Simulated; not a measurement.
# Pt6Pd3, PBE with spin-orbit coupling: a self-consistent calculation at fixed positions

Program: an electronic-structure code (development build), plane waves with its own PAW datasets. The cell is a crystal's, with a point defect. It was generated, and needn't be a real material.

## Input

Lengths are in Å, energies in eV and positions fractional. Keys for the starting density, mixing and convergence are left out.

```yaml
crystal:
  lattice:
    - [0.014838, -0.007896, 6.175878]
    - [5.06007, -3.550181, 3.104698]
    - [5.047323, 3.553157, -3.080304]
  atoms:
    - { symbol: Pt, position: [0.99784, 0.531856, 0.486629] }
    - { symbol: Pt, position: [0.520987, 0.987295, 0.509712] }
    - { symbol: Pt, position: [0.965537, 0.968321, 0.48466] }
    - { symbol: Pt, position: [0.488198, 0.481102, 0.979516] }
    - { symbol: Pt, position: [0.995121, 0.46457, 0.025101] }
    - { symbol: Pd, position: [0.539575, 0.938654, 0.019949] }
    - { symbol: Pd, position: [0.053586, 0.958076, 0.055052] }
    - { symbol: Pt, position: [0.475973, 0.516283, 0.461599] }
    - { symbol: Pd, position: [0.479259, 0.737951, 0.758523] }
kpoints:
  mp_grid: { grid: [4, 3, 3], shift: [0.5, 0.0, 0.5] }
magnetization:
  noncollinear: true
  spin_orbit: true
scf:
  occupations: { method: gaussian, width: 0.0117 }
hamiltonian:
  pseudopotentials: { kind: paw_fr }
  xc: pbe
basis:
  ecutwfc: 420
```

## Result

- Free energy: -96257.3093 eV per cell, -10695.2566 eV per atom (its zero depends on the PAW datasets)
- Energy extrapolated to zero smearing: -96257.3086 eV per cell
- Valence electrons: 162
- k-points at the start of the run: 18
- Spin: spinor wavefunctions, with every site's spin moment under 0.01 μB

Electrons near each atom are the smooth valence density's integral over a sphere (radii in Å: Pt 1.40, Pd 1.40). The spheres may overlap, only waves up to 11 Å⁻¹ are summed, and the values aren't ionic charges.

| Atom | Electrons |
|---|---|
| Pt 1 | 16.42 |
| Pt 2 | 16.55 |
| Pt 3 | 16.64 |
| Pt 4 | 16.74 |
| Pt 5 | 16.57 |
| Pd 6 | 17.00 |
| Pd 7 | 16.79 |
| Pt 8 | 16.48 |
| Pd 9 | 17.98 |

Long-wave Fourier components of the smooth valence density, as its integral over the cell times exp(-iG·r), in electrons:

| h k l | d, Å | Re | Im |
|---|---|---|---|
| 0 0 1 | 5.809 | 0.68 | 2.42 |
| 0 1 0 | 5.806 | -1.77 | 29.6 |
| 1 1 0 | 5.281 | 2.44 | -8.82 |
| 1 0 -1 | 5.259 | -2.85 | 17.7 |
| 0 1 1 | 5.054 | -14.0 | -6.53 |
| 1 1 -1 | 4.664 | -12.6 | -14.0 |
| 1 0 0 | 4.652 | -14.9 | -0.77 |
| 0 1 -1 | 3.548 | 9.97 | 0.43 |
| 1 2 0 | 3.433 | 9.76 | 4.10 |
| 1 1 1 | 3.430 | 12.7 | -12.8 |
| 1 0 -2 | 3.422 | 11.4 | 16.2 |
| 1 -1 -1 | 3.416 | 13.4 | 3.24 |
| 2 1 -1 | 3.088 | 14.8 | -9.95 |
| 0 1 2 | 3.044 | 0.85 | -17.9 |

This state isn't known to be the ground state.
